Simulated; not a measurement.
# Se2YRb, PBEsol with spin-orbit coupling: a self-consistent calculation at fixed positions

Program: an electronic-structure code (development build), plane waves with its own PAW datasets. The cell is a known structure type with other elements put in, at an estimated volume, with no exact symmetry. It was generated, and needn't be a real material.

## Input

Lengths are in Å, energies in eV and positions fractional. Keys for the starting density, mixing and convergence are left out.

```yaml
crystal:
  lattice:
    - [2.11523186, 3.66523905, 0.00012338]
    - [-2.11389284, 3.66446638, -0.00205505]
    - [0.00356701, -2.44528885, 7.78533487]
  atoms:
    - { symbol: Se, position: [0.212519, 0.265831, 0.690239] }
    - { symbol: Se, position: [0.706614, 0.809172, 0.271654] }
    - { symbol: "Y", position: [0.51355, 0.463699, 0.52894] }
    - { symbol: Rb, position: [0.042437, 0.984468, 0.991832] }
kpoints:
  mp_grid: { grid: [5, 5, 3], shift: [0.5, 0.5, 0.5] }
magnetization:
  noncollinear: true
  spin_orbit: true
scf:
  occupations: { method: fermi_dirac }
hamiltonian:
  pseudopotentials: { kind: paw_fr }
  xc: pbesol
basis:
  ecutwfc: 420
```

## Result

- Free energy: -17868.1205 eV per cell, -4467.0301 eV per atom (its zero depends on the PAW datasets)
- Energy extrapolated to zero smearing: -17868.1205 eV per cell
- Valence electrons: 52
- k-points at the start of the run: 38
- Spin: spinor wavefunctions, with every site's spin moment under 0.01 μB

Electrons near each atom are the smooth valence density's integral over a sphere (radii in Å: Se 1.40, Y 1.40, Rb 1.40). The spheres may overlap, only waves up to 11 Å⁻¹ are summed, and the values aren't ionic charges.

| Atom | Electrons |
|---|---|
| Se 1 | 15.23 |
| Se 2 | 15.00 |
| Y 3 | 8.85 |
| Rb 4 | 7.49 |

Long-wave Fourier components of the smooth valence density, as its integral over the cell times exp(-iG·r), in electrons:

| h k l | d, Å | Re | Im |
|---|---|---|---|
| 0 0 1 | 7.785 | -9.18 | 1.07 |
| 0 0 2 | 3.892 | -9.80 | -7.02 |
| 1 1 -1 | 3.621 | 2.47 | -3.45 |
| 1 0 0 | 3.620 | -1.70 | -0.95 |
| 0 1 0 | 3.618 | 2.25 | -1.75 |
| 1 1 0 | 3.496 | -12.9 | -0.36 |
| 0 1 -1 | 3.496 | -11.8 | 11.0 |
| 1 0 -1 | 3.495 | -12.1 | -4.08 |
| 1 1 -2 | 3.105 | 29.1 | -3.12 |
| 1 0 1 | 3.104 | 29.7 | 5.62 |
| 0 1 1 | 3.101 | 30.2 | -1.48 |
| 0 1 -2 | 2.884 | 6.77 | -6.44 |
| 1 1 1 | 2.882 | 6.65 | 0.76 |
| 1 0 -2 | 2.882 | 9.65 | -2.61 |

This state isn't known to be the ground state.
